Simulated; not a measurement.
# Cr3P3Ti3TlSb, a composed functional: a self-consistent calculation at fixed positions

Program: an electronic-structure code (development build), plane waves with its own PAW datasets. The cell is a stack of two films. It was generated, and needn't be a real material.

## Input

Lengths are in Å, energies in eV and positions fractional. Keys for the starting density, mixing and convergence are left out.

```yaml
crystal:
  lattice:
    - [5.942976, 0.003791, 0.035393]
    - [0.002285, 3.55664, -0.000576]
    - [0.053017, -0.001432, 8.862765]
  atoms:
    - { symbol: Cr, position: [0.304717, 0.901741, 0.234945] }
    - { symbol: Cr, position: [0.809807, 0.905511, 0.543228] }
    - { symbol: Cr, position: [0.688273, 0.88124, 0.075129] }
    - { symbol: P, position: [0.937562, 0.89461, 0.283866] }
    - { symbol: P, position: [0.433332, 0.869031, 0.487452] }
    - { symbol: Ti, position: [0.136343, 0.398933, 0.445823] }
    - { symbol: Ti, position: [0.649073, 0.378588, 0.337599] }
    - { symbol: Ti, position: [0.028764, 0.379119, 0.079267] }
    - { symbol: P, position: [0.434684, 0.409151, 0.080841] }
    - { symbol: Tl, position: [0.960521, 0.32896, 0.788432] }
    - { symbol: Sb, position: [0.460575, 0.816653, 0.787048] }
kpoints:
  mp_grid: { grid: [3, 5, 2], shift: [0.5, 0.0, 0.5] }
magnetization:
  spin_polarized: false
scf:
  occupations: { method: cold, width: 0.0187 }
  lower_state_search: "off"
hamiltonian:
  pseudopotentials: { kind: paw }
  xc:
    exchange: { pbe: { weight: 1.0, kappa: 1.139, mu: 0.1775 } }
    correlation: pbe
basis:
  ecutwfc: 420
```

## Result

- Free energy: -37644.9352 eV per cell, -3422.2668 eV per atom (its zero depends on the PAW datasets)
- Energy extrapolated to zero smearing: -37644.9353 eV per cell
- Valence electrons: 121
- k-points at the start of the run: 15
- Spin: not polarised

Electrons near each atom are the smooth valence density's integral over a sphere (radii in Å: Cr 1.40, P 1.39, Ti 1.40, Tl 1.40, Sb 1.40). The spheres may overlap, only waves up to 11 Å⁻¹ are summed, and the values aren't ionic charges.

| Atom | Electrons |
|---|---|
| Cr 1 | 13.96 |
| Cr 2 | 13.49 |
| Cr 3 | 13.66 |
| P 4 | 5.23 |
| P 5 | 4.96 |
| Ti 6 | 11.03 |
| Ti 7 | 11.15 |
| Ti 8 | 11.08 |
| P 9 | 5.01 |
| Tl 10 | 11.37 |
| Sb 11 | 12.97 |

Long-wave Fourier components of the smooth valence density, as its integral over the cell times exp(-iG·r), in electrons:

| h k l | d, Å | Re | Im |
|---|---|---|---|
| 0 0 1 | 8.862 | -1.72 | -16.1 |
| 1 0 0 | 5.943 | 1.08 | 7.97 |
| 1 0 1 | 4.963 | -8.55 | 1.42 |
| 1 0 -1 | 4.909 | 0.96 | -3.08 |
| 0 0 2 | 4.431 | -3.38 | -2.34 |
| 1 0 2 | 3.573 | 18.4 | 9.02 |
| 0 1 0 | 3.557 | 7.90 | 6.62 |
| 1 0 -2 | 3.532 | 4.72 | 17.1 |
| 0 1 -1 | 3.301 | 2.39 | 1.48 |
| 0 1 1 | 3.300 | -2.62 | 0.99 |
| 1 1 0 | 3.054 | -16.0 | -13.9 |
| 1 -1 0 | 3.050 | -11.0 | 26.9 |
| 2 0 0 | 2.971 | 0.17 | 0.33 |
| 0 0 3 | 2.954 | -14.5 | -20.0 |

This state isn't known to be the ground state.
